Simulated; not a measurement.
# Ru4Pu2, PBE with spin-orbit coupling: a self-consistent calculation at fixed positions

Program: an electronic-structure code (development build), plane waves with its own PAW datasets. The cell matches entry 1522327 of the Crystallography Open Database, at 1.045 times its volume per atom.

## Input

Lengths are in Å, energies in eV and positions fractional. Keys for the starting density, mixing and convergence are left out.

```yaml
crystal:
  lattice:
    - [0.0, 3.791751, 3.791751]
    - [3.791751, 0.0, 3.791751]
    - [3.791751, 3.791751, 0.0]
  atoms:
    - { symbol: Ru, position: [0.625, 0.625, 0.625] }
    - { symbol: Ru, position: [0.125, 0.625, 0.625] }
    - { symbol: Ru, position: [0.625, 0.625, 0.125] }
    - { symbol: Ru, position: [0.625, 0.125, 0.625] }
    - { symbol: Pu, position: [0.0, 0.0, 0.0] }
    - { symbol: Pu, position: [0.25, 0.25, 0.25] }
kpoints:
  mp_grid: { grid: [4, 4, 4], shift: [0.0, 0.0, 0.0] }
magnetization:
  noncollinear: true
  spin_orbit: true
scf:
  occupations: { method: methfessel_paxton, width: 0.0625 }
hamiltonian:
  pseudopotentials: { kind: paw_fr }
  xc: pbe
basis:
  ecutwfc: 420
```

## Result

- Free energy: -53859.9544 eV per cell, -8976.6591 eV per atom (its zero depends on the PAW datasets)
- Energy extrapolated to zero smearing: -53859.9533 eV per cell
- Valence electrons: 96
- k-points at the start of the run: 8
- Spin: spinor wavefunctions, with every site's spin moment under 0.01 μB

Electrons near each atom are the smooth valence density's integral over a sphere (radii in Å: Ru 1.40, Pu 1.40). The spheres may overlap, only waves up to 11 Å⁻¹ are summed, and the values aren't ionic charges.

| Atom | Electrons |
|---|---|
| Ru 1 | 15.23 |
| Ru 2 | 15.23 |
| Ru 3 | 15.23 |
| Ru 4 | 15.23 |
| Pu 5 | 13.25 |
| Pu 6 | 13.25 |

Long-wave Fourier components of the smooth valence density, as the integral over the cell of the density times exp(-iG·r), in electrons:

| h k l | d, Å | Re | Im |
|---|---|---|---|
| 0 0 1 | 4.378 | -6.82 | 6.82 |
| 0 1 0 | 4.378 | -6.82 | 6.82 |
| 1 0 0 | 4.378 | -6.82 | 6.82 |
| 1 1 1 | 4.378 | -6.82 | -6.82 |
| 0 1 -1 | 2.681 | 12.4 | 0.00 |
| 1 0 -1 | 2.681 | 12.4 | 0.00 |
| 1 1 2 | 2.681 | 12.4 | 0.00 |
| 1 2 1 | 2.681 | 12.4 | 0.00 |
| 1 -1 0 | 2.681 | 12.4 | 0.00 |
| 2 1 1 | 2.681 | 12.4 | 0.00 |
| 0 1 2 | 2.287 | 14.7 | 14.7 |
| 0 2 1 | 2.287 | 14.7 | 14.7 |
| 1 0 2 | 2.287 | 14.7 | 14.7 |
| 1 1 -1 | 2.287 | 14.7 | -14.7 |

This state isn't known to be the ground state. An open f shell has many self-consistent states, and a run often ends in a higher one.
